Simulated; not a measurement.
# O2S2La2Cu2, r2SCAN: a self-consistent calculation at fixed positions

Program: an electronic-structure code (development build), plane waves with its own PAW datasets. The cell is strained, with displaced atoms. It was generated, and needn't be a real material.

## Input

Lengths are in Å, energies in eV and positions fractional. Keys for the starting density, mixing and convergence are left out.

```yaml
crystal:
  lattice:
    - [4.130272, 0.05149, 0.067435]
    - [0.05149, 4.083795, 0.064461]
    - [0.143728, 0.137389, 8.223086]
  atoms:
    - { symbol: O, position: [0.241301, 0.761114, 0.003257] }
    - { symbol: O, position: [0.743215, 0.267419, 0.016404] }
    - { symbol: S, position: [0.240606, 0.256905, 0.674059] }
    - { symbol: S, position: [0.753266, 0.732016, 0.328974] }
    - { symbol: La, position: [0.231704, 0.228702, 0.143688] }
    - { symbol: La, position: [0.750547, 0.738375, 0.843567] }
    - { symbol: Cu, position: [0.244161, 0.760414, 0.494804] }
    - { symbol: Cu, position: [0.732134, 0.279765, 0.49795] }
kpoints:
  mp_grid: { grid: [4, 5, 3], shift: [0.5, 0.0, 0.0] }
magnetization:
  spin_polarized: true
scf:
  occupations: { method: fermi_dirac }
hamiltonian:
  pseudopotentials: { kind: paw }
  xc: r2scan
basis:
  ecutwfc: 500
```

## Result

- Free energy: -28752.9756 eV per cell, -3594.1220 eV per atom (its zero depends on the PAW datasets)
- Energy extrapolated to zero smearing: -28752.9756 eV per cell
- Valence electrons: 84
- k-points at the start of the run: 30
- Spin: collinear, with every site's spin moment under 0.01 μB

Electrons near each atom are the smooth valence density's integral over a sphere (radii in Å: O 0.95, S 1.32, La 1.40, Cu 1.40). The spheres may overlap, only waves up to 11 Å⁻¹ are summed, and the values aren't ionic charges.

| Atom | Electrons |
|---|---|
| O 1 | 5.74 |
| O 2 | 5.74 |
| S 3 | 5.41 |
| S 4 | 5.42 |
| La 5 | 8.30 |
| La 6 | 8.16 |
| Cu 7 | 18.44 |
| Cu 8 | 18.51 |

Long-wave Fourier components of the smooth valence density, as the integral over the cell of the density times exp(-iG·r), in electrons:

| h k l | d, Å | Re | Im |
|---|---|---|---|
| 0 0 1 | 8.217 | -18.8 | -1.11 |
| 1 0 0 | 4.128 | -0.11 | -0.09 |
| 0 0 2 | 4.108 | 34.9 | -0.07 |
| 0 1 0 | 4.081 | -2.42 | 0.25 |
| 1 0 1 | 3.738 | -0.83 | -0.70 |
| 0 1 1 | 3.703 | -0.34 | -1.23 |
| 1 0 -1 | 3.640 | 3.77 | -0.03 |
| 0 1 -1 | 3.610 | 4.64 | 0.02 |
| 1 0 2 | 2.961 | -11.7 | -1.13 |
| 0 1 2 | 2.943 | -14.6 | -0.99 |
| 1 1 0 | 2.938 | 25.2 | -3.39 |
| 1 -1 0 | 2.868 | -24.5 | -7.36 |
| 1 0 -2 | 2.865 | 8.46 | -0.15 |
| 0 1 -2 | 2.850 | 10.4 | 0.62 |

This state isn't known to be the ground state.
